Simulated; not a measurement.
# V2Zr2Si2, r2SCAN: a self-consistent calculation at fixed positions

Program: an electronic-structure code (development build), plane waves with its own PAW datasets. The cell is strained, with displaced atoms. It was generated, and needn't be a real material.

## Input

Lengths are in Å, energies in eV and positions fractional. Keys for the starting density, mixing and convergence are left out.

```yaml
crystal:
  lattice:
    - [3.599662, -0.008857, -0.026324]
    - [-0.008857, 3.750262, 0.003577]
    - [-0.05138, 0.006982, 7.195792]
  atoms:
    - { symbol: V, position: [0.929656, 0.004208, 0.012009] }
    - { symbol: V, position: [0.490625, 0.479185, 0.014048] }
    - { symbol: Zr, position: [0.520645, 0.064427, 0.624459] }
    - { symbol: Zr, position: [0.003236, 0.454188, 0.379433] }
    - { symbol: Si, position: [0.530178, 0.996331, 0.257345] }
    - { symbol: Si, position: [0.99594, 0.530052, 0.722824] }
kpoints:
  mp_grid: { grid: [5, 5, 3], shift: [0.0, 0.5, 0.5] }
magnetization:
  spin_polarized: false
scf:
  occupations: { method: fermi_dirac }
  lower_state_search: "off"
hamiltonian:
  pseudopotentials: { kind: paw }
  xc: r2scan
basis:
  ecutwfc: 500
```

## Result

- Free energy: -15505.2021 eV per cell, -2584.2004 eV per atom (its zero depends on the PAW datasets)
- Energy extrapolated to zero smearing: -15505.1535 eV per cell
- Valence electrons: 58
- k-points at the start of the run: 38
- Spin: not polarised

Electrons near each atom are the smooth valence density's integral over a sphere (radii in Å: V 1.40, Zr 1.40, Si 1.40). The spheres may overlap, only waves up to 11 Å⁻¹ are summed, and the values aren't ionic charges.

| Atom | Electrons |
|---|---|
| V 1 | 12.41 |
| V 2 | 12.34 |
| Zr 3 | 10.26 |
| Zr 4 | 10.28 |
| Si 5 | 3.91 |
| Si 6 | 3.75 |

Long-wave Fourier components of the smooth valence density, as its integral over the cell times exp(-iG·r), in electrons:

| h k l | d, Å | Re | Im |
|---|---|---|---|
| 0 0 1 | 7.195 | 8.01 | -1.82 |
| 0 1 0 | 3.750 | -0.17 | -6.26 |
| 1 0 0 | 3.599 | -0.81 | 4.74 |
| 0 0 2 | 3.598 | 15.8 | -3.57 |
| 0 1 1 | 3.328 | 0.77 | 7.73 |
| 0 1 -1 | 3.323 | 0.40 | -4.17 |
| 1 0 -1 | 3.238 | -0.98 | 8.90 |
| 1 0 1 | 3.201 | -1.35 | -3.33 |
| 1 -1 0 | 2.603 | 3.21 | 3.00 |
| 0 1 2 | 2.599 | -0.90 | -10.0 |
| 0 1 -2 | 2.594 | 0.52 | 7.28 |
| 1 1 0 | 2.591 | 3.79 | 5.82 |
| 1 0 -2 | 2.563 | -1.58 | -6.91 |
| 1 0 2 | 2.526 | 0.75 | 11.8 |

This state isn't known to be the ground state.
